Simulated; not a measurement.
# Se2Co2, PBEsol: a self-consistent calculation at fixed positions

Program: an electronic-structure code (development build), plane waves with its own PAW datasets. The cell is a known structure type with other elements put in, at an estimated volume. It was generated, and needn't be a real material.

## Input

Lengths are in Å, energies in eV and positions fractional. Keys for the starting density, mixing and convergence are left out.

```yaml
crystal:
  lattice:
    - [0.0, 5.422936, 5.422936]
    - [2.711468, 0.0, 2.711468]
    - [2.711468, 2.711468, 0.0]
  atoms:
    - { symbol: Se, position: [0.25, 0.5, 0.5] }
    - { symbol: Co, position: [0.0, 0.0, 0.0], spin: 2.3, spin_axis: [-0.71461, -0.56659, 0.41026] }
    - { symbol: Se, position: [0.75, 0.5, 0.5] }
    - { symbol: Co, position: [0.5, 0.0, 0.0], spin: 2.3, spin_axis: [0.82161, 0.22536, 0.52361] }
kpoints:
  mp_grid: { grid: [3, 6, 6], shift: [0.0, 0.0, 0.0] }
magnetization:
  noncollinear: true
  spin_orbit: false
scf:
  occupations: { method: fermi_dirac, width: 0.035 }
hamiltonian:
  pseudopotentials: { kind: paw }
  xc: pbesol
basis:
  ecutwfc: 420
```

## Result

The moments were held by a constraint that the input above leaves out: spin_locking {"lock_directions": true}.

- Free energy: -21032.6627 eV per cell, -5258.1657 eV per atom (its zero depends on the PAW datasets)
- Energy extrapolated to zero smearing: -21032.6370 eV per cell
- Valence electrons: 66
- k-points at the start of the run: 108 (the crystal's symmetry wasn't imposed)
- Spin: spinor wavefunctions
- Total spin moment of the cell: about (0.2, -0.8, 2.1) μB

Electrons near each atom are the smooth valence density's integral over a sphere (radii in Å: Se 1.40, Co 1.39). The spheres may overlap, only waves up to 11 Å⁻¹ are summed, and the values aren't ionic charges. The spin moments are the program's own, under a smooth weight round each atom that overlaps its neighbours', so an atom can show some of a neighbour's spin and they needn't add up to the total.

| Atom | Electrons | Spin moment (x, y, z), μB |
|---|---|---|
| Se 1 | 14.97 | 0.01, -0.02, 0.06 |
| Co 2 | 16.06 | -1.42, -1.12, 0.82 |
| Se 3 | 14.97 | 0.01, -0.02, 0.06 |
| Co 4 | 16.06 | 1.63, 0.45, 1.04 |

Long-wave Fourier components of the smooth valence density, as the integral over the cell of the density times exp(-iG·r), in electrons:

| h k l | d, Å | Re | Im |
|---|---|---|---|
| 0 0 1 | 3.131 | 3.22 | 0.00 |
| 0 1 0 | 3.131 | 3.22 | 0.00 |
| 2 0 0 | 3.131 | 3.24 | 0.00 |
| 2 1 1 | 3.131 | 3.22 | 0.00 |
| 0 1 1 | 2.712 | 43.8 | 0.00 |
| 2 0 1 | 2.712 | 43.8 | 0.00 |
| 2 1 0 | 2.712 | 43.8 | 0.00 |
| 0 1 -1 | 1.917 | 33.4 | 0.00 |
| 2 0 -1 | 1.917 | 33.4 | 0.00 |
| 2 1 2 | 1.917 | 33.4 | 0.00 |
| 2 -1 0 | 1.917 | 33.4 | 0.00 |
| 2 2 1 | 1.917 | 33.4 | 0.00 |
| 4 1 1 | 1.917 | 33.4 | 0.00 |
| 0 1 2 | 1.635 | 3.36 | 0.00 |
